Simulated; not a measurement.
# Hg2Na, PBE: a self-consistent calculation at fixed positions

Program: an electronic-structure code (development build), plane waves with its own PAW datasets. The cell is strained, with displaced atoms. It was generated, and needn't be a real material.

## Input

Lengths are in Å, energies in eV and positions fractional. Keys for the starting density, mixing and convergence are left out.

```yaml
crystal:
  lattice:
    - [2.610535, 4.456876, -0.057096]
    - [-2.528495, 4.40951, -0.035474]
    - [-0.013889, -0.034331, 3.322496]
  atoms:
    - { symbol: Hg, position: [0.328815, 0.347811, 0.506893] }
    - { symbol: Hg, position: [0.694391, 0.66337, 0.423383] }
    - { symbol: Na, position: [0.033402, 0.982833, 0.966507] }
kpoints:
  mp_grid: { grid: [4, 4, 5], shift: [0.0, 0.5, 0.5] }
magnetization:
  spin_polarized: false
scf:
  occupations: { method: fermi_dirac }
  lower_state_search: "off"
hamiltonian:
  pseudopotentials: { kind: paw }
  xc: pbe
basis:
  ecutwfc: 420
```

## Result

- Free energy: -29114.0757 eV per cell, -9704.6919 eV per atom (its zero depends on the PAW datasets)
- Energy extrapolated to zero smearing: -29114.0610 eV per cell
- Valence electrons: 49
- k-points at the start of the run: 40
- Spin: not polarised

Electrons near each atom are the smooth valence density's integral over a sphere (radii in Å: Hg 1.40, Na 1.40). The spheres may overlap, only waves up to 11 Å⁻¹ are summed, and the values aren't ionic charges.

| Atom | Electrons |
|---|---|
| Hg 1 | 18.56 |
| Hg 2 | 18.56 |
| Na 3 | 8.24 |

Long-wave Fourier components of the smooth valence density, as its integral over the cell times exp(-iG·r), in electrons:

| h k l | d, Å | Re | Im |
|---|---|---|---|
| 1 0 0 | 4.481 | -5.70 | -0.63 |
| 1 1 0 | 4.432 | -9.56 | 1.08 |
| 0 1 0 | 4.410 | -9.90 | 1.43 |
| 0 0 1 | 3.322 | -18.7 | -4.23 |
| 1 0 -1 | 2.691 | 9.22 | -3.62 |
| 1 1 -1 | 2.685 | 21.8 | -7.30 |
| 0 1 -1 | 2.658 | 13.0 | -2.40 |
| 0 1 1 | 2.649 | 22.3 | 5.00 |
| 1 0 1 | 2.647 | 20.2 | 2.05 |
| 1 1 1 | 2.632 | 12.9 | 1.42 |
| 2 1 0 | 2.582 | 26.9 | -5.75 |
| 1 -1 0 | 2.569 | 27.1 | -2.73 |
| 1 2 0 | 2.541 | 27.2 | -3.00 |
| 2 0 0 | 2.241 | -6.78 | -0.58 |

This state isn't known to be the ground state.
